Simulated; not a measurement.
# Cd2I4, PBE: a self-consistent calculation at fixed positions

Program: an electronic-structure code (development build), plane waves with its own PAW datasets. The cell is strained, with displaced atoms. It was generated, and needn't be a real material.

## Input

Lengths are in Å, energies in eV and positions fractional. Keys for the starting density, mixing and convergence are left out.

```yaml
crystal:
  lattice:
    - [4.178641, -0.134906, -0.03211]
    - [-2.206153, 3.749448, -0.006202]
    - [-0.103524, -0.082859, 13.606911]
  atoms:
    - { symbol: Cd, position: [0.297961, 0.583422, 0.017181] }
    - { symbol: Cd, position: [0.732165, 0.347903, 0.49922] }
    - { symbol: I, position: [0.401231, 0.701501, 0.370614] }
    - { symbol: I, position: [0.680466, 0.269301, 0.863115] }
    - { symbol: I, position: [0.916236, 0.962049, 0.613084] }
    - { symbol: I, position: [0.066507, 0.030756, 0.136816] }
kpoints:
  mp_grid: { grid: [5, 5, 2], shift: [0.0, 0.0, 0.5] }
magnetization:
  spin_polarized: false
scf:
  occupations: { method: fermi_dirac }
  lower_state_search: "off"
hamiltonian:
  pseudopotentials: { kind: paw }
  xc: pbe
basis:
  ecutwfc: 420
```

## Result

- Free energy: -46563.2216 eV per cell, -7760.5369 eV per atom (its zero depends on the PAW datasets)
- Energy extrapolated to zero smearing: -46563.2216 eV per cell
- Valence electrons: 108
- k-points at the start of the run: 25
- Spin: not polarised

Electrons near each atom are the smooth valence density's integral over a sphere (radii in Å: Cd 1.40, I 1.40). The spheres may overlap, only waves up to 11 Å⁻¹ are summed, and the values aren't ionic charges.

| Atom | Electrons |
|---|---|
| Cd 1 | 18.59 |
| Cd 2 | 18.68 |
| I 3 | 15.12 |
| I 4 | 15.05 |
| I 5 | 15.15 |
| I 6 | 15.13 |

Long-wave Fourier components of the smooth valence density, as its integral over the cell times exp(-iG·r), in electrons:

| h k l | d, Å | Re | Im |
|---|---|---|---|
| 0 0 1 | 13.605 | -2.42 | -3.39 |
| 0 0 2 | 6.802 | 32.9 | -3.44 |
| 0 0 3 | 4.535 | -6.16 | -2.80 |
| 1 -1 0 | 3.733 | -5.44 | 10.5 |
| 0 1 0 | 3.676 | -3.63 | -4.71 |
| 1 -1 -1 | 3.607 | -7.27 | 14.2 |
| 1 -1 1 | 3.592 | 12.9 | 2.80 |
| 0 1 -1 | 3.560 | -17.8 | -0.77 |
| 0 1 1 | 3.537 | 10.1 | 2.49 |
| 1 0 0 | 3.533 | 0.18 | 5.40 |
| 1 0 -1 | 3.436 | 20.9 | -26.5 |
| 1 0 1 | 3.403 | -21.0 | -22.2 |
| 0 0 4 | 3.401 | -15.6 | -10.3 |
| 1 -1 -2 | 3.283 | -11.2 | 37.9 |

This state isn't known to be the ground state.
